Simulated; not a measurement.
# Hg2I4, HSE06: a self-consistent calculation at fixed positions

Program: an electronic-structure code (development build), plane waves with its own PAW datasets. The cell matches entry 1010063 of the Crystallography Open Database, at 0.999 times its volume per atom.

## Input

Lengths are in Å, energies in eV and positions fractional. Keys for the starting density, mixing and convergence are left out.

```yaml
crystal:
  lattice:
    - [4.356043, 0.0, 0.0]
    - [0.0, 4.356043, 0.0]
    - [0.0, 0.0, 12.357285]
  atoms:
    - { symbol: Hg, position: [0.0, 0.0, 0.0] }
    - { symbol: Hg, position: [0.5, 0.5, 0.5] }
    - { symbol: I, position: [0.0, 0.5, 0.139] }
    - { symbol: I, position: [0.0, 0.5, 0.639] }
    - { symbol: I, position: [0.5, 0.0, 0.361] }
    - { symbol: I, position: [0.5, 0.0, 0.861] }
kpoints:
  mp_grid: { grid: [3, 3, 1], shift: [0, 0, 0] }
magnetization:
  spin_polarized: false
scf:
  occupations: { method: fermi_dirac, width: 0.0793 }
hamiltonian:
  pseudopotentials: { kind: paw }
  xc: hse06
basis:
  ecutwfc: 420
```

## Result

The hybrid ran on the mesh above. Its free energy and density were then corrected to a 4×4×2 mesh, by adding the change that a PBE run showed between the two meshes.

- Free energy: -57705.7787 eV per cell, -9617.6298 eV per atom (its zero depends on the PAW datasets)
- Valence electrons: 108
- k-points at the start of the run: 3
- Spin: not polarised

Electrons near each atom are the smooth valence density's integral over a sphere (radii in Å: Hg 1.40, I 1.40). The spheres may overlap, only waves up to 11 Å⁻¹ are summed, and the values aren't ionic charges.

| Atom | Electrons |
|---|---|
| Hg 1 | 18.58 |
| Hg 2 | 18.58 |
| I 3 | 15.11 |
| I 4 | 15.11 |
| I 5 | 15.11 |
| I 6 | 15.11 |

Long-wave Fourier components of the smooth valence density, as its integral over the cell times exp(-iG·r), in electrons:

| h k l | d, Å | Re | Im |
|---|---|---|---|
| 0 0 2 | 6.179 | 24.8 | 0.00 |
| 0 1 1 | 4.108 | 30.3 | 0.00 |
| 0 1 -1 | 4.108 | 30.3 | 0.00 |
| 1 0 1 | 4.108 | 30.3 | 0.00 |
| 1 0 -1 | 4.108 | 30.3 | 0.00 |
| 0 1 2 | 3.560 | 0.00 | 45.4 |
| 0 1 -2 | 3.560 | 0.00 | -45.4 |
| 1 0 2 | 3.560 | 0.00 | -45.4 |
| 1 0 -2 | 3.560 | 0.00 | 45.4 |
| 0 0 4 | 3.089 | -13.5 | 0.00 |
| 1 1 0 | 3.080 | -15.7 | 0.00 |
| 1 -1 0 | 3.080 | -15.7 | 0.00 |
| 0 1 3 | 2.993 | 25.1 | 0.00 |
| 0 1 -3 | 2.993 | 25.1 | 0.00 |

This state isn't known to be the ground state.
